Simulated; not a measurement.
# I2Tm2O2, revPBE0: a self-consistent calculation at fixed positions

Program: an electronic-structure code (development build), plane waves with its own PAW datasets. The cell matches entry 2310429 of the Crystallography Open Database, at 0.974 times its volume per atom.

## Input

Lengths are in Å, energies in eV and positions fractional. Keys for the starting density, mixing and convergence are left out.

```yaml
crystal:
  lattice:
    - [3.852725, 0.0, 0.0]
    - [0.0, 3.852725, 0.0]
    - [0.0, 0.0, 9.085175]
  atoms:
    - { symbol: I, position: [0.0, 0.5, 0.68], spin: 0.0 }
    - { symbol: I, position: [0.5, 0.0, 0.32], spin: 0.0 }
    - { symbol: Tm, position: [0.0, 0.5, 0.125], spin: -2.0 }
    - { symbol: Tm, position: [0.5, 0.0, 0.875], spin: 2.0 }
    - { symbol: O, position: [0.0, 0.0, 0.0], spin: 0.0 }
    - { symbol: O, position: [0.5, 0.5, 0.0], spin: 0.0 }
kpoints:
  mp_grid: { grid: [5, 5, 2], shift: [0, 0, 0] }
magnetization:
  spin_polarized: true
scf:
  occupations: { method: fermi_dirac, width: 0.1486 }
hamiltonian:
  pseudopotentials: { kind: paw }
  xc: revpbe0
basis:
  ecutwfc: 420
```

## Result

- Free energy: -42020.9412 eV per cell, -7003.4902 eV per atom (its zero depends on the PAW datasets)
- Energy extrapolated to zero smearing: -42020.9412 eV per cell
- Valence electrons: 92
- k-points at the start of the run: 12
- Spin: collinear
- Total spin moment of the cell: about 0.0 μB

Electrons near each atom are the smooth valence density's integral over a sphere (radii in Å: I 1.40, Tm 1.40, O 0.95). The spheres may overlap, only waves up to 11 Å⁻¹ are summed, and the values aren't ionic charges. The spin moments are the program's own, from other spheres that don't overlap.

| Atom | Electrons | Spin moment, μB |
|---|---|---|
| I 1 | 15.20 | 0.00 |
| I 2 | 15.20 | 0.00 |
| Tm 3 | 20.75 | -1.98 |
| Tm 4 | 20.75 | 1.98 |
| O 5 | 5.82 | 0.00 |
| O 6 | 5.82 | 0.00 |

Long-wave Fourier components of the smooth valence density, as its integral over the cell times exp(-iG·r), in electrons:

| h k l | d, Å | Re | Im |
|---|---|---|---|
| 0 0 1 | 9.085 | 28.8 | 0.00 |
| 0 0 2 | 4.543 | -5.95 | 0.00 |
| 0 1 1 | 3.547 | 0.01 | 2.98 |
| 0 1 -1 | 3.547 | -0.01 | -2.98 |
| 1 0 1 | 3.547 | 0.00 | -2.99 |
| 1 0 -1 | 3.547 | 0.00 | 2.99 |
| 0 0 3 | 3.028 | 6.78 | 0.00 |
| 0 1 2 | 2.938 | 0.00 | 46.1 |
| 0 1 -2 | 2.938 | 0.00 | -46.1 |
| 1 0 2 | 2.938 | 0.00 | -46.1 |
| 1 0 -2 | 2.938 | 0.00 | 46.1 |
| 1 1 0 | 2.724 | -39.2 | 0.00 |
| 1 -1 0 | 2.724 | -39.2 | 0.00 |
| 1 1 1 | 2.610 | -4.34 | -0.01 |

This state isn't known to be the ground state. A hybrid can settle in a wrong state on a partly filled d or f shell, so these values are doubtful.
